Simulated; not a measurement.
# Au2Pt4, PBE: a self-consistent calculation at fixed positions

Program: an electronic-structure code (development build), plane waves with its own PAW datasets. The cell is a known structure type with other elements put in, then strained and with its atoms displaced. It was generated, and needn't be a real material.

## Input

Lengths are in Å, energies in eV and positions fractional. Keys for the starting density, mixing and convergence are left out.

```yaml
crystal:
  lattice:
    - [0.061151, 0.030961, 4.953295]
    - [3.186739, -3.16274, 2.496217]
    - [3.159851, 3.197003, -2.416939]
  atoms:
    - { symbol: Au, position: [0.219103, 0.012821, 0.0045] }
    - { symbol: Au, position: [0.711224, 0.026404, 0.98977] }
    - { symbol: Pt, position: [0.645465, 0.474402, 0.847186] }
    - { symbol: Pt, position: [0.19082, 0.16017, 0.514601] }
    - { symbol: Pt, position: [0.372686, 0.492573, 0.194391] }
    - { symbol: Pt, position: [0.878631, 0.811781, 0.554457] }
kpoints:
  mp_grid: { grid: [5, 4, 4], shift: [0.0, 0.5, 0.0] }
magnetization:
  spin_polarized: false
scf:
  occupations: { method: fermi_dirac }
  lower_state_search: "off"
hamiltonian:
  pseudopotentials: { kind: paw }
  xc: pbe
basis:
  ecutwfc: 420
```

## Result

- Free energy: -76385.5715 eV per cell, -12730.9286 eV per atom (its zero depends on the PAW datasets)
- Energy extrapolated to zero smearing: -76385.4416 eV per cell
- Valence electrons: 110
- k-points at the start of the run: 40
- Spin: not polarised

Electrons near each atom are the smooth valence density's integral over a sphere (radii in Å: Au 1.40, Pt 1.40). The spheres may overlap, only waves up to 11 Å⁻¹ are summed, and the values aren't ionic charges.

| Atom | Electrons |
|---|---|
| Au 1 | 18.45 |
| Au 2 | 18.55 |
| Pt 3 | 17.04 |
| Pt 4 | 16.94 |
| Pt 5 | 16.92 |
| Pt 6 | 16.90 |

Long-wave Fourier components of the smooth valence density, as its integral over the cell times exp(-iG·r), in electrons:

| h k l | d, Å | Re | Im |
|---|---|---|---|
| 0 0 1 | 4.526 | 15.6 | 4.92 |
| 0 1 0 | 4.479 | 14.6 | -5.49 |
| 1 1 0 | 3.951 | 6.26 | 2.58 |
| 1 0 0 | 3.938 | -3.61 | -2.36 |
| 1 1 -1 | 3.891 | 9.11 | 0.03 |
| 1 0 -1 | 3.858 | -1.54 | 0.82 |
| 0 1 -1 | 3.195 | 5.29 | -8.55 |
| 0 1 1 | 3.172 | 2.13 | -0.64 |
| 1 0 1 | 2.505 | -28.9 | 7.88 |
| 1 1 1 | 2.503 | 22.6 | -3.73 |
| 2 1 -1 | 2.476 | 15.3 | -5.97 |
| 1 2 0 | 2.475 | -29.1 | -1.25 |
| 1 2 -1 | 2.465 | 23.3 | 4.18 |
| 1 -1 0 | 2.465 | 25.8 | -7.44 |

This state isn't known to be the ground state.
